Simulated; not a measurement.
# Ru2F6, r2SCAN +U: a self-consistent calculation at fixed positions

Program: an electronic-structure code (development build), plane waves with its own PAW datasets. The cell is a known structure type with other elements put in, at an estimated volume. It was generated, and needn't be a real material.

## Input

Lengths are in Å, energies in eV and positions fractional. Keys for the starting density, mixing and convergence are left out.

```yaml
crystal:
  lattice:
    - [0.0, 4.01840277, 4.01840277]
    - [4.01840277, 0.0, 4.01840277]
    - [4.01840277, 4.01840277, 0.0]
  atoms:
    - { symbol: Ru, position: [0.0, 0.0, 0.0], spin: 3.5 }
    - { symbol: Ru, position: [0.5, 0.5, 0.5], spin: -3.5 }
    - { symbol: F, position: [0.75, 0.25, 0.25] }
    - { symbol: F, position: [0.25, 0.75, 0.75] }
    - { symbol: F, position: [0.25, 0.75, 0.25] }
    - { symbol: F, position: [0.75, 0.25, 0.75] }
    - { symbol: F, position: [0.25, 0.25, 0.75] }
    - { symbol: F, position: [0.75, 0.75, 0.25] }
  symmetry: { detect: false, time_reversal: true }
kpoints:
  mp_grid: { grid: [4, 4, 4], shift: [0.0, 0.0, 0.0] }
magnetization:
  spin_polarized: true
scf:
  occupations: { method: fermi_dirac, width: 0.0819 }
hamiltonian:
  pseudopotentials: { kind: paw }
  xc: r2scan
  hubbard:
    projectors: all-electron-ortho-atomic
    sites: [{ species: Ru, l: d, u_eff: 2.66 }]
basis:
  ecutwfc: 500
```

## Result

- Free energy: -16633.5338 eV per cell, -2079.1917 eV per atom (its zero depends on the PAW datasets)
- Energy extrapolated to zero smearing: -16633.5338 eV per cell
- Valence electrons: 74
- k-points at the start of the run: 36
- Spin: collinear
- Total spin moment of the cell: about 0.0 μB

Electrons near each atom are the smooth valence density's integral over a sphere (radii in Å: Ru 1.40, F 0.96). The spheres may overlap, only waves up to 11 Å⁻¹ are summed, and the values aren't ionic charges. The spin moments are the program's own, from other spheres that don't overlap.

| Atom | Electrons | Spin moment, μB |
|---|---|---|
| Ru 1 | 15.08 | 0.66 |
| Ru 2 | 15.08 | -0.66 |
| F 3 | 6.77 | 0.00 |
| F 4 | 6.77 | 0.00 |
| F 5 | 6.77 | 0.00 |
| F 6 | 6.77 | 0.00 |
| F 7 | 6.77 | 0.00 |
| F 8 | 6.77 | 0.00 |

Long-wave Fourier components of the smooth valence density, as its integral over the cell times exp(-iG·r), in electrons:

| h k l | d, Å | Re | Im |
|---|---|---|---|
| 0 0 1 | 4.640 | -0.04 | 0.00 |
| 1 1 1 | 4.640 | 0.04 | 0.00 |
| 0 1 1 | 4.018 | 35.2 | 0.00 |
| 1 0 1 | 4.018 | 35.2 | 0.00 |
| 1 1 0 | 4.018 | 35.2 | 0.00 |
| 0 1 -1 | 2.841 | 7.27 | 0.00 |
| 1 0 -1 | 2.841 | 7.27 | 0.00 |
| 1 1 2 | 2.841 | 7.39 | 0.00 |
| 1 2 1 | 2.841 | 7.27 | 0.00 |
| 1 -1 0 | 2.841 | 7.16 | 0.00 |
| 2 1 1 | 2.841 | 7.27 | 0.00 |
| 0 1 2 | 2.423 | -0.05 | 0.00 |
| 0 2 1 | 2.423 | 0.07 | 0.00 |
| 1 0 2 | 2.423 | -0.05 | 0.00 |

This state isn't known to be the ground state.
